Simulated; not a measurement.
# Se4Cm2, a composed functional: a self-consistent calculation at fixed positions

Program: an electronic-structure code (development build), plane waves with its own PAW datasets. The cell is a known structure type with other elements put in, then strained and with its atoms displaced. It was generated, and needn't be a real material.

## Input

Lengths are in Å, energies in eV and positions fractional. Keys for the starting density, mixing and convergence are left out.

```yaml
crystal:
  lattice:
    - [3.98891, 0.038052, 0.060708]
    - [0.038052, 3.976917, -0.111519]
    - [0.12386, -0.227525, 8.488892]
  atoms:
    - { symbol: Se, position: [0.898201, 0.014715, 0.997867] }
    - { symbol: Se, position: [0.500312, 0.550748, 0.997068] }
    - { symbol: Se, position: [0.572463, 0.011701, 0.628035] }
    - { symbol: Se, position: [0.998541, 0.459006, 0.378715] }
    - { symbol: Cm, position: [0.529337, 0.007898, 0.28693], spin: 7.0 }
    - { symbol: Cm, position: [0.922886, 0.46419, 0.715597], spin: 7.0 }
kpoints:
  mp_grid: { grid: [5, 5, 2], shift: [0, 0, 0] }
magnetization:
  spin_polarized: true
scf:
  occupations: { method: fermi_dirac }
hamiltonian:
  pseudopotentials: { kind: paw }
  xc: { preset: r2scan0, exx: 0.301 }
basis:
  ecutwfc: 500
```

## Result

- Free energy: -54300.0253 eV per cell, -9050.0042 eV per atom (its zero depends on the PAW datasets)
- Energy extrapolated to zero smearing: -54300.0249 eV per cell
- Valence electrons: 100
- k-points at the start of the run: 26
- Spin: collinear
- Total spin moment of the cell: about 14.0 μB

Electrons near each atom are the smooth valence density's integral over a sphere (radii in Å: Se 1.40, Cm 1.40). The spheres may overlap, only waves up to 11 Å⁻¹ are summed, and the values aren't ionic charges. The spin moments are the program's own, from other spheres that don't overlap.

| Atom | Electrons | Spin moment, μB |
|---|---|---|
| Se 1 | 15.15 | -0.02 |
| Se 2 | 15.14 | -0.02 |
| Se 3 | 15.50 | -0.04 |
| Se 4 | 15.32 | -0.05 |
| Cm 5 | 15.32 | 6.75 |
| Cm 6 | 15.50 | 6.49 |

Long-wave Fourier components of the smooth valence density, as its integral over the cell times exp(-iG·r), in electrons:

| h k l | d, Å | Re | Im |
|---|---|---|---|
| 0 0 1 | 8.476 | 1.58 | 1.01 |
| 0 0 2 | 4.238 | 3.45 | 1.16 |
| 1 0 0 | 3.987 | -2.33 | 21.2 |
| 0 1 0 | 3.972 | 1.25 | -4.73 |
| 0 1 -1 | 3.675 | 0.06 | 11.2 |
| 1 0 1 | 3.651 | -10.3 | 5.92 |
| 1 0 -1 | 3.566 | 3.81 | -2.15 |
| 0 1 1 | 3.523 | 0.76 | 1.63 |
| 0 1 -2 | 2.981 | -1.70 | 18.1 |
| 1 0 2 | 2.949 | 5.09 | 13.5 |
| 1 0 -2 | 2.861 | -6.04 | -11.9 |
| 1 1 0 | 2.843 | -16.0 | 0.94 |
| 0 0 3 | 2.825 | 46.7 | -0.22 |
| 0 1 2 | 2.821 | 0.72 | -8.65 |

This state isn't known to be the ground state. An open f shell has many self-consistent states, and a run often ends in a higher one.
